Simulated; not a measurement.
# MoV, r2SCAN: a self-consistent calculation at fixed positions

Program: an electronic-structure code (development build), plane waves with its own PAW datasets. The cell is a known structure type with other elements put in, then strained and with its atoms displaced. It was generated, and needn't be a real material.

## Input

Lengths are in Å, energies in eV and positions fractional. Keys for the starting density, mixing and convergence are left out.

```yaml
crystal:
  lattice:
    - [2.947358, -0.002635, -0.014004]
    - [-0.002635, 2.892278, 0.009567]
    - [-0.014004, 0.009567, 2.945626]
  atoms:
    - { symbol: Mo, position: [0.945389, 0.938776, 0.981698] }
    - { symbol: V, position: [0.533204, 0.441172, 0.491751] }
kpoints:
  mp_grid: { grid: [6, 6, 6], shift: [0.5, 0.5, 0.0] }
magnetization:
  spin_polarized: false
scf:
  occupations: { method: fermi_dirac }
  lower_state_search: "off"
hamiltonian:
  pseudopotentials: { kind: paw }
  xc: r2scan
basis:
  ecutwfc: 500
```

## Result

- Free energy: -7884.0765 eV per cell, -3942.0382 eV per atom (its zero depends on the PAW datasets)
- Energy extrapolated to zero smearing: -7884.0535 eV per cell
- Valence electrons: 27
- k-points at the start of the run: 108
- Spin: not polarised

Electrons near each atom are the smooth valence density's integral over a sphere (radii in Å: Mo 1.40, V 1.40). The spheres may overlap, only waves up to 11 Å⁻¹ are summed, and the values aren't ionic charges.

| Atom | Electrons |
|---|---|
| Mo 1 | 13.37 |
| V 2 | 13.17 |

Long-wave Fourier components of the smooth valence density, as its integral over the cell times exp(-iG·r), in electrons:

| h k l | d, Å | Re | Im |
|---|---|---|---|
| 1 0 0 | 2.947 | -0.92 | 4.32 |
| 0 0 1 | 2.946 | -0.70 | 0.45 |
| 0 1 0 | 2.892 | -0.68 | -0.14 |
| 1 0 -1 | 2.093 | 10.4 | -0.48 |
| 1 0 1 | 2.074 | 9.98 | 1.12 |
| 0 1 1 | 2.071 | 9.42 | 4.62 |
| 1 -1 0 | 2.066 | 9.53 | -3.41 |
| 1 1 0 | 2.062 | 9.23 | 3.99 |
| 0 1 -1 | 2.057 | 9.93 | 3.04 |
| 1 -1 -1 | 1.701 | -0.66 | 2.20 |
| 1 1 -1 | 1.691 | -2.01 | 1.24 |
| 1 1 1 | 1.688 | -2.39 | 1.28 |
| 1 -1 1 | 1.683 | -0.90 | 2.46 |
| 2 0 0 | 1.474 | 4.89 | -0.15 |

This state isn't known to be the ground state.
